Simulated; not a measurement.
# Cu2Bi4S8K2, PBE: a self-consistent calculation at fixed positions

Program: an electronic-structure code (development build), plane waves with its own PAW datasets. The cell is strained, with displaced atoms. It was generated, and needn't be a real material.

## Input

Lengths are in Å, energies in eV and positions fractional. Keys for the starting density, mixing and convergence are left out.

```yaml
crystal:
  lattice:
    - [4.030466, 0.024594, -0.005172]
    - [1.973188, -6.919632, -0.012949]
    - [0.018313, -0.021462, -14.257833]
  atoms:
    - { symbol: Cu, position: [0.16677, 0.690941, 0.522503] }
    - { symbol: Cu, position: [0.794755, 0.32656, 0.028256] }
    - { symbol: Bi, position: [0.411207, 0.243044, 0.824432] }
    - { symbol: Bi, position: [0.614822, 0.820246, 0.304717] }
    - { symbol: S, position: [0.22617, 0.524604, 0.353295] }
    - { symbol: S, position: [0.749606, 0.515854, 0.879749] }
    - { symbol: S, position: [0.286981, 0.469713, 0.651972] }
    - { symbol: S, position: [0.710378, 0.546466, 0.148329] }
    - { symbol: Bi, position: [0.625693, 0.661503, 0.719748] }
    - { symbol: Bi, position: [0.289392, 0.313094, 0.223102] }
    - { symbol: S, position: [0.044902, 0.953009, 0.815551] }
    - { symbol: S, position: [0.966244, 0.040725, 0.279829] }
    - { symbol: K, position: [0.094918, 0.766657, 0.000553] }
    - { symbol: K, position: [0.858589, 0.225139, 0.485914] }
    - { symbol: S, position: [0.361871, 0.151021, 0.003465] }
    - { symbol: S, position: [0.605853, 0.910013, 0.498374] }
kpoints:
  mp_grid: { grid: [5, 3, 2], shift: [0.5, 0.0, 0.5] }
magnetization:
  spin_polarized: false
scf:
  occupations: { method: fermi_dirac, width: 0.0384 }
  lower_state_search: "off"
hamiltonian:
  pseudopotentials: { kind: paw }
  xc: pbe
basis:
  ecutwfc: 420
```

## Result

- Free energy: -73134.6373 eV per cell, -4570.9148 eV per atom (its zero depends on the PAW datasets)
- Energy extrapolated to zero smearing: -73134.6367 eV per cell
- Valence electrons: 164
- k-points at the start of the run: 15
- Spin: not polarised

Electrons near each atom are the smooth valence density's integral over a sphere (radii in Å: Cu 1.40, Bi 1.40, S 1.32, K 1.40). The spheres may overlap, only waves up to 11 Å⁻¹ are summed, and the values aren't ionic charges.

| Atom | Electrons |
|---|---|
| Cu 1 | 18.30 |
| Cu 2 | 18.59 |
| Bi 3 | 12.64 |
| Bi 4 | 12.74 |
| S 5 | 5.40 |
| S 6 | 5.38 |
| S 7 | 5.44 |
| S 8 | 5.33 |
| Bi 9 | 12.80 |
| Bi 10 | 12.77 |
| S 11 | 5.21 |
| S 12 | 5.46 |
| K 13 | 7.86 |
| K 14 | 7.88 |
| S 15 | 5.32 |
| S 16 | 5.25 |

Long-wave Fourier components of the smooth valence density, as its integral over the cell times exp(-iG·r), in electrons:

| h k l | d, Å | Re | Im |
|---|---|---|---|
| 0 0 1 | 14.258 | 3.36 | -3.33 |
| 0 0 2 | 7.129 | 5.43 | 5.66 |
| 0 1 0 | 6.931 | -21.3 | -0.64 |
| 0 1 1 | 6.241 | -10.4 | -40.7 |
| 0 1 -1 | 6.226 | 2.04 | -29.1 |
| 0 1 2 | 4.977 | -0.97 | 15.7 |
| 0 1 -2 | 4.962 | -4.37 | -16.5 |
| 0 0 3 | 4.753 | -1.93 | 3.96 |
| 0 1 3 | 3.925 | -7.59 | 9.03 |
| 0 1 -3 | 3.914 | 1.93 | -0.22 |
| 1 0 0 | 3.883 | -2.93 | 0.82 |
| 1 1 0 | 3.857 | 5.94 | 4.17 |
| 1 0 1 | 3.748 | -0.08 | 11.2 |
| 1 0 -1 | 3.745 | -3.47 | 22.0 |

This state isn't known to be the ground state.
